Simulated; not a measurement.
# Lu3K3S6, a composed functional: a self-consistent calculation at fixed positions

Program: an electronic-structure code (development build), plane waves with its own PAW datasets. The cell is a slab in vacuum. It was generated, and needn't be a real material.

## Input

Lengths are in Å, energies in eV and positions fractional. Keys for the starting density, mixing and convergence are left out.

```yaml
crystal:
  lattice:
    - [7.498542, 0.0, 0.0]
    - [1.0214, -3.702655, 0.0]
    - [0.0, 0.0, 25.94817689]
  atoms:
    - { symbol: Lu, position: [0.468751, 0.454568, 0.327576] }
    - { symbol: Lu, position: [0.453389, 0.004202, 0.46209735] }
    - { symbol: Lu, position: [0.370518, 0.539996, 0.58064836] }
    - { symbol: K, position: [0.90559, 0.696345, 0.38090155] }
    - { symbol: K, position: [0.894646, 0.301482, 0.51628637] }
    - { symbol: K, position: [0.856158, 0.749426, 0.6413173] }
    - { symbol: S, position: [0.62754, 0.357997, 0.40964148] }
    - { symbol: S, position: [0.570599, 0.868812, 0.54473044] }
    - { symbol: S, position: [0.496785, 0.495404, 0.672424] }
    - { symbol: S, position: [0.283272, 0.074188, 0.34821933] }
    - { symbol: S, position: [0.228701, 0.585445, 0.48571313] }
    - { symbol: S, position: [0.151612, 0.112298, 0.61007238] }
kpoints:
  mp_grid: { grid: [3, 5, 1], shift: [0.5, 0.0, 0.0] }
magnetization:
  spin_polarized: false
scf:
  occupations: { method: gaussian, width: 0.1295 }
  lower_state_search: "off"
hamiltonian:
  pseudopotentials: { kind: paw }
  xc:
    exchange: { pbe: { weight: 1.0, kappa: 0.511, mu: 0.1578 } }
    correlation: pbesol
efield:
  axis: 3
  dipole_correction: true
basis:
  ecutwfc: 420
```

## Result

- Free energy: -53885.5648 eV per cell, -4490.4637 eV per atom (its zero depends on the PAW datasets)
- Energy extrapolated to zero smearing: -53885.5302 eV per cell
- Valence electrons: 138
- k-points at the start of the run: 8
- Spin: not polarised

Electrons near each atom are the smooth valence density's integral over a sphere (radii in Å: Lu 1.40, K 1.40, S 1.32). The spheres may overlap, only waves up to 11 Å⁻¹ are summed, and the values aren't ionic charges.

| Atom | Electrons |
|---|---|
| Lu 1 | 23.13 |
| Lu 2 | 23.18 |
| Lu 3 | 23.15 |
| K 4 | 7.87 |
| K 5 | 7.88 |
| K 6 | 7.86 |
| S 7 | 5.55 |
| S 8 | 5.63 |
| S 9 | 5.06 |
| S 10 | 5.49 |
| S 11 | 5.45 |
| S 12 | 5.37 |

Long-wave Fourier components of the smooth valence density, as its integral over the cell times exp(-iG·r), in electrons:

| h k l | d, Å | Re | Im |
|---|---|---|---|
| 0 0 1 | 25.948 | -106 | -11.8 |
| 0 0 2 | 12.974 | 37.0 | 7.13 |
| 0 0 3 | 8.649 | 14.1 | 10.4 |
| 1 0 0 | 7.229 | -53.9 | -21.4 |
| 1 0 1 | 6.963 | 39.3 | 33.5 |
| 1 0 -1 | 6.963 | 39.3 | 1.56 |
| 0 0 4 | 6.487 | -19.8 | -20.9 |
| 1 0 2 | 6.315 | -15.9 | -23.9 |
| 1 0 -2 | 6.315 | -5.02 | 5.84 |
| 1 0 3 | 5.547 | 8.99 | 0.70 |
| 1 0 -3 | 5.547 | -19.1 | 2.97 |
| 0 0 5 | 5.190 | -1.88 | 10.2 |
| 1 0 4 | 4.828 | -18.2 | 14.3 |
| 1 0 -4 | 4.828 | 15.3 | -11.6 |

This state isn't known to be the ground state.
